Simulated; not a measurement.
# Ir6Sn5Si2, PBE: a self-consistent calculation at fixed positions

Program: an electronic-structure code (development build), plane waves with its own PAW datasets. The cell is a known structure type with other elements put in, then strained and with its atoms displaced. It was generated, and needn't be a real material.

## Input

Lengths are in Å, energies in eV and positions fractional. Keys for the starting density, mixing and convergence are left out.

```yaml
crystal:
  lattice:
    - [6.764775, -0.115072, -0.007503]
    - [-3.482042, 5.92139, -0.118539]
    - [-0.006367, -0.119827, 5.450081]
  atoms:
    - { symbol: Ir, position: [0.25852, 0.009482, 0.266413] }
    - { symbol: Ir, position: [0.733305, 0.743495, 0.767356] }
    - { symbol: Ir, position: [0.989578, 0.255065, 0.252742] }
    - { symbol: Ir, position: [0.238425, 0.006656, 0.75] }
    - { symbol: Ir, position: [0.76262, 0.742902, 0.24311] }
    - { symbol: Ir, position: [0.015059, 0.277008, 0.738121] }
    - { symbol: Sn, position: [0.33196, 0.669259, 0.495801] }
    - { symbol: Sn, position: [0.67177, 0.335883, 0.506783] }
    - { symbol: Sn, position: [0.990549, 0.585723, 0.999705] }
    - { symbol: Sn, position: [0.599854, 0.001636, 0.004415] }
    - { symbol: Sn, position: [0.40217, 0.40337, 0.006309] }
    - { symbol: Si, position: [0.990303, 0.993624, 0.008553] }
    - { symbol: Si, position: [0.004046, 0.993659, 0.492003] }
kpoints:
  mp_grid: { grid: [3, 3, 4], shift: [0.5, 0.5, 0.0] }
magnetization:
  spin_polarized: false
scf:
  occupations: { method: fermi_dirac }
  lower_state_search: "off"
hamiltonian:
  pseudopotentials: { kind: paw }
  xc: pbe
basis:
  ecutwfc: 420
```

## Result

- Free energy: -103002.3360 eV per cell, -7923.2566 eV per atom (its zero depends on the PAW datasets)
- Energy extrapolated to zero smearing: -103002.2617 eV per cell
- Valence electrons: 180
- k-points at the start of the run: 19
- Spin: not polarised

Electrons near each atom are the smooth valence density's integral over a sphere (radii in Å: Ir 1.40, Sn 1.40, Si 1.40). The spheres may overlap, only waves up to 11 Å⁻¹ are summed, and the values aren't ionic charges.

| Atom | Electrons |
|---|---|
| Ir 1 | 16.60 |
| Ir 2 | 16.58 |
| Ir 3 | 16.54 |
| Ir 4 | 16.64 |
| Ir 5 | 16.76 |
| Ir 6 | 16.40 |
| Sn 7 | 12.24 |
| Sn 8 | 12.26 |
| Sn 9 | 12.48 |
| Sn 10 | 12.46 |
| Sn 11 | 12.53 |
| Si 12 | 6.28 |
| Si 13 | 6.16 |

Long-wave Fourier components of the smooth valence density, as its integral over the cell times exp(-iG·r), in electrons:

| h k l | d, Å | Re | Im |
|---|---|---|---|
| 1 -1 0 | 5.945 | 14.5 | -0.80 |
| 0 1 0 | 5.857 | 11.0 | -1.67 |
| 1 0 0 | 5.772 | 16.0 | 0.56 |
| 0 0 1 | 5.446 | 10.8 | -0.87 |
| 0 1 -1 | 4.077 | 2.03 | 4.20 |
| 1 -1 1 | 4.054 | 4.36 | 1.81 |
| 1 0 -1 | 4.010 | 0.72 | 4.56 |
| 1 -1 -1 | 3.979 | 7.53 | -0.53 |
| 1 0 1 | 3.915 | 3.66 | 3.49 |
| 0 1 1 | 3.906 | 1.97 | 0.41 |
| 1 -2 0 | 3.433 | -11.1 | -30.2 |
| 2 -1 0 | 3.381 | -13.9 | 22.9 |
| 1 1 0 | 3.333 | -16.6 | -27.2 |
| 2 -2 0 | 2.972 | -11.2 | -7.21 |

This state isn't known to be the ground state.
